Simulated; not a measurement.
# Na2Ta2Sb4, PBE: a self-consistent calculation at fixed positions

Program: an electronic-structure code (development build), plane waves with its own PAW datasets. The cell is a known structure type with other elements put in, at an estimated volume. It was generated, and needn't be a real material.

## Input

Lengths are in Å, energies in eV and positions fractional. Keys for the starting density, mixing and convergence are left out.

```yaml
crystal:
  lattice:
    - [-3.950737, 3.950737, 3.448002]
    - [3.950737, -3.950737, 3.448002]
    - [3.950737, 3.950737, -3.448002]
  atoms:
    - { symbol: Na, position: [0.25, 0.25, 0.0] }
    - { symbol: Na, position: [0.75, 0.75, 0.0] }
    - { symbol: Ta, position: [0.75, 0.25, 0.5] }
    - { symbol: Ta, position: [0.25, 0.75, 0.5] }
    - { symbol: Sb, position: [0.68, 0.18, 0.86] }
    - { symbol: Sb, position: [0.18, 0.32, 0.5] }
    - { symbol: Sb, position: [0.32, 0.82, 0.14] }
    - { symbol: Sb, position: [0.82, 0.68, 0.5] }
kpoints:
  mp_grid: { grid: [4, 4, 3], shift: [0.5, 0.5, 0.5] }
magnetization:
  spin_polarized: false
scf:
  occupations: { method: fermi_dirac, width: 0.1379 }
  lower_state_search: "off"
hamiltonian:
  pseudopotentials: { kind: paw }
  xc: pbe
basis:
  ecutwfc: 420
```

## Result

- Free energy: -48773.2425 eV per cell, -6096.6553 eV per atom (its zero depends on the PAW datasets)
- Energy extrapolated to zero smearing: -48773.1099 eV per cell
- Valence electrons: 104
- k-points at the start of the run: 16
- Spin: not polarised

Electrons near each atom are the smooth valence density's integral over a sphere (radii in Å: Na 1.40, Ta 1.40, Sb 1.40). The spheres may overlap, only waves up to 11 Å⁻¹ are summed, and the values aren't ionic charges.

| Atom | Electrons |
|---|---|
| Na 1 | 8.23 |
| Na 2 | 8.23 |
| Ta 3 | 11.20 |
| Ta 4 | 11.20 |
| Sb 5 | 13.29 |
| Sb 6 | 13.29 |
| Sb 7 | 13.29 |
| Sb 8 | 13.29 |

Long-wave Fourier components of the smooth valence density, as its integral over the cell times exp(-iG·r), in electrons:

| h k l | d, Å | Re | Im |
|---|---|---|---|
| 0 0 1 | 5.587 | -14.1 | 0.00 |
| 1 -1 0 | 5.587 | -14.1 | 0.00 |
| 1 -1 1 | 3.951 | 4.02 | 0.00 |
| 1 -1 -1 | 3.951 | 4.02 | 0.00 |
| 1 1 -1 | 3.448 | 10.6 | 0.00 |
| 1 0 1 | 3.145 | -25.8 | 0.00 |
| 0 1 1 | 3.145 | 25.8 | 0.00 |
| 0 1 -2 | 3.145 | -25.8 | 0.00 |
| 1 0 -2 | 3.145 | 25.8 | 0.00 |
| 2 -1 0 | 3.145 | 25.8 | 0.00 |
| 1 -2 0 | 3.145 | -25.8 | 0.00 |
| 1 -2 1 | 3.145 | 25.8 | 0.00 |
| 2 -1 -1 | 3.145 | -25.8 | 0.00 |
| 0 2 -1 | 2.934 | -7.02 | 0.00 |

This state isn't known to be the ground state.
